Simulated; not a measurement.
# Re2CuS4, a composed functional: a self-consistent calculation at fixed positions

Program: an electronic-structure code (development build), plane waves with its own PAW datasets. The cell is a known structure type with other elements put in, then strained and with its atoms displaced. It was generated, and needn't be a real material.

## Input

Lengths are in Å, energies in eV and positions fractional. Keys for the starting density, mixing and convergence are left out.

```yaml
crystal:
  lattice:
    - [0.001854, 5.412821, -0.046438]
    - [5.407805, 0.001854, 0.010427]
    - [2.695083, 2.750746, -5.062475]
  atoms:
    - { symbol: Re, position: [0.496011, 0.505557, 0.000936] }
    - { symbol: Cu, position: [0.994122, 0.00053, 0.004272] }
    - { symbol: Re, position: [0.757769, 0.250316, 0.500124] }
    - { symbol: S, position: [0.381997, 0.418651, 0.736114] }
    - { symbol: S, position: [0.584737, 0.122627, 0.270137] }
    - { symbol: S, position: [0.872951, 0.856357, 0.728025] }
    - { symbol: S, position: [0.142887, 0.604182, 0.274826] }
kpoints:
  mp_grid: { grid: [4, 4, 4], shift: [0.0, 0.0, 0.5] }
magnetization:
  spin_polarized: false
scf:
  occupations: { method: fermi_dirac }
  lower_state_search: "off"
hamiltonian:
  pseudopotentials: { kind: paw }
  xc: { exchange: { rpw86: 0.1, slater: 0.9 }, correlation: lyp }
basis:
  ecutwfc: 420
```

## Result

- Free energy: -31076.2158 eV per cell, -4439.4594 eV per atom (its zero depends on the PAW datasets)
- Energy extrapolated to zero smearing: -31076.1303 eV per cell
- Valence electrons: 73
- k-points at the start of the run: 32
- Spin: not polarised

Electrons near each atom are the smooth valence density's integral over a sphere (radii in Å: Re 1.40, Cu 1.40, S 1.32). The spheres may overlap, only waves up to 11 Å⁻¹ are summed, and the values aren't ionic charges.

| Atom | Electrons |
|---|---|
| Re 1 | 14.01 |
| Cu 2 | 18.31 |
| Re 3 | 13.76 |
| S 4 | 5.45 |
| S 5 | 5.44 |
| S 6 | 5.56 |
| S 7 | 5.59 |

Long-wave Fourier components of the smooth valence density, as its integral over the cell times exp(-iG·r), in electrons:

| h k l | d, Å | Re | Im |
|---|---|---|---|
| 0 0 1 | 5.044 | 14.8 | -0.49 |
| 1 0 1 | 4.804 | 3.32 | -10.7 |
| 0 1 0 | 4.774 | 3.89 | -10.3 |
| 0 1 1 | 4.758 | 3.82 | 10.4 |
| 1 0 0 | 4.735 | 4.69 | 10.8 |
| 1 1 1 | 3.827 | 16.0 | 0.36 |
| 1 -1 0 | 3.824 | 16.0 | 2.21 |
| 1 -1 1 | 3.069 | 31.2 | 10.6 |
| 1 1 2 | 3.063 | 31.3 | -11.2 |
| 1 1 0 | 3.035 | 30.8 | 10.2 |
| 1 -1 -1 | 3.026 | 31.4 | -8.99 |
| 1 0 2 | 2.878 | 7.95 | 7.78 |
| 0 1 -1 | 2.861 | 7.38 | 8.55 |
| 0 1 2 | 2.851 | 7.42 | -8.78 |

This state isn't known to be the ground state.
